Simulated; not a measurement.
# TlS2Ga, ωPBEh: a self-consistent calculation at fixed positions

Program: an electronic-structure code (development build), plane waves with its own PAW datasets. The cell is a known structure type with other elements put in, at an estimated volume. It was generated, and needn't be a real material.

## Input

Lengths are in Å, energies in eV and positions fractional. Keys for the starting density, mixing and convergence are left out.

```yaml
crystal:
  lattice:
    - [3.614143, 0.0, 0.0]
    - [-1.807071, 3.129941, 0.0]
    - [-1.807071, 1.04331, 7.46392]
  atoms:
    - { symbol: Tl, position: [0.1667, 0.8333, 0.5001] }
    - { symbol: S, position: [0.39, 0.61, 0.17] }
    - { symbol: Ga, position: [0.0, 0.0, 0.0] }
    - { symbol: S, position: [0.61, 0.39, 0.83] }
kpoints:
  mp_grid: { grid: [4, 4, 1], shift: [0, 0, 0] }
magnetization:
  spin_polarized: false
scf:
  occupations: { method: fermi_dirac }
hamiltonian:
  pseudopotentials: { kind: paw }
  xc: wpbeh
basis:
  ecutwfc: 420
```

## Result

The hybrid ran on the mesh above. Its free energy and density were then corrected to a 6×6×3 mesh, by adding the change that a PBE run showed between the two meshes.

- Free energy: -17027.6752 eV per cell, -4256.9188 eV per atom (its zero depends on the PAW datasets)
- Valence electrons: 38
- k-points at the start of the run: 7
- Spin: not polarised

Electrons near each atom are the smooth valence density's integral over a sphere (radii in Å: Tl 1.40, S 1.32, Ga 1.40). The spheres may overlap, only waves up to 11 Å⁻¹ are summed, and the values aren't ionic charges.

| Atom | Electrons |
|---|---|
| Tl 1 | 11.15 |
| S 2 | 5.41 |
| Ga 3 | 12.15 |
| S 4 | 5.41 |

Long-wave Fourier components of the smooth valence density, as the integral over the cell of the density times exp(-iG·r), in electrons:

| h k l | d, Å | Re | Im |
|---|---|---|---|
| 0 0 1 | 7.464 | 5.67 | 0.01 |
| 0 0 2 | 3.732 | 14.5 | -0.01 |
| 0 1 0 | 3.100 | 8.39 | 6.21 |
| 1 0 0 | 3.100 | 8.39 | -6.21 |
| 1 -1 -1 | 3.100 | 8.39 | 6.21 |
| 1 -1 0 | 3.014 | 6.60 | -6.04 |
| 0 1 1 | 3.014 | 6.60 | -6.04 |
| 1 0 -1 | 3.014 | 6.60 | 6.04 |
| 1 0 1 | 2.732 | 1.33 | 5.41 |
| 1 -1 -2 | 2.732 | 1.32 | -5.41 |
| 0 1 -1 | 2.732 | 1.33 | -5.41 |
| 0 1 2 | 2.566 | 14.8 | 5.00 |
| 1 0 -2 | 2.566 | 14.8 | -5.00 |
| 1 -1 1 | 2.566 | 14.8 | 5.00 |

This state isn't known to be the ground state.
